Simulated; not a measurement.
# Lu4Pb4Rh4, PBE: a self-consistent calculation at fixed positions

Program: an electronic-structure code (development build), plane waves with its own PAW datasets. The cell is a known structure type with other elements put in, then strained and with its atoms displaced. It was generated, and needn't be a real material.

## Input

Lengths are in Å, energies in eV and positions fractional. Keys for the starting density, mixing and convergence are left out.

```yaml
crystal:
  lattice:
    - [7.229101, 0.100351, 0.173695]
    - [0.060057, 4.343652, -0.028301]
    - [0.213426, -0.058107, 8.832551]
  atoms:
    - { symbol: Lu, position: [0.055331, 0.205031, 0.831548] }
    - { symbol: Lu, position: [0.476633, 0.714799, 0.318001] }
    - { symbol: Lu, position: [0.528693, 0.215987, 0.681555] }
    - { symbol: Lu, position: [0.9508, 0.715399, 0.137922] }
    - { symbol: Pb, position: [0.117542, 0.207356, 0.448509] }
    - { symbol: Pb, position: [0.342277, 0.734373, 0.938561] }
    - { symbol: Pb, position: [0.645587, 0.363659, 0.050763] }
    - { symbol: Pb, position: [0.869963, 0.785543, 0.610264] }
    - { symbol: Rh, position: [0.806567, 0.214903, 0.360345] }
    - { symbol: Rh, position: [0.750596, 0.727704, 0.86516] }
    - { symbol: Rh, position: [0.258313, 0.258243, 0.117593] }
    - { symbol: Rh, position: [0.276947, 0.745748, 0.643231] }
kpoints:
  mp_grid: { grid: [3, 4, 2], shift: [0.0, 0.0, 0.5] }
magnetization:
  spin_polarized: false
scf:
  occupations: { method: fermi_dirac }
  lower_state_search: "off"
hamiltonian:
  pseudopotentials: { kind: paw }
  xc: pbe
basis:
  ecutwfc: 420
```

## Result

- Free energy: -132169.0351 eV per cell, -11014.0863 eV per atom (its zero depends on the PAW datasets)
- Energy extrapolated to zero smearing: -132168.9005 eV per cell
- Valence electrons: 224
- k-points at the start of the run: 12
- Spin: not polarised

Electrons near each atom are the smooth valence density's integral over a sphere (radii in Å: Lu 1.40, Pb 1.40, Rh 1.40). The spheres may overlap, only waves up to 11 Å⁻¹ are summed, and the values aren't ionic charges.

| Atom | Electrons |
|---|---|
| Lu 1 | 22.85 |
| Lu 2 | 22.69 |
| Lu 3 | 22.80 |
| Lu 4 | 22.86 |
| Pb 5 | 12.22 |
| Pb 6 | 12.28 |
| Pb 7 | 12.35 |
| Pb 8 | 12.29 |
| Rh 9 | 16.25 |
| Rh 10 | 16.59 |
| Rh 11 | 16.23 |
| Rh 12 | 16.27 |

Long-wave Fourier components of the smooth valence density, as its integral over the cell times exp(-iG·r), in electrons:

| h k l | d, Å | Re | Im |
|---|---|---|---|
| 0 0 1 | 8.824 | 11.6 | 8.95 |
| 1 0 0 | 7.221 | 3.53 | -0.66 |
| 1 0 1 | 5.726 | 17.8 | -1.05 |
| 1 0 -1 | 5.460 | 8.14 | 1.13 |
| 0 0 2 | 4.412 | -21.2 | -5.56 |
| 0 1 0 | 4.342 | -1.54 | 3.00 |
| 0 1 -1 | 3.918 | -26.9 | -8.84 |
| 0 1 1 | 3.874 | -0.96 | 20.0 |
| 1 0 2 | 3.849 | -2.32 | -1.11 |
| 1 1 0 | 3.768 | 3.20 | -10.5 |
| 1 0 -2 | 3.686 | 23.2 | -5.62 |
| 1 -1 0 | 3.676 | 15.8 | 2.30 |
| 2 0 0 | 3.610 | 14.4 | 10.8 |
| 1 1 1 | 3.482 | -25.9 | -2.66 |

This state isn't known to be the ground state.
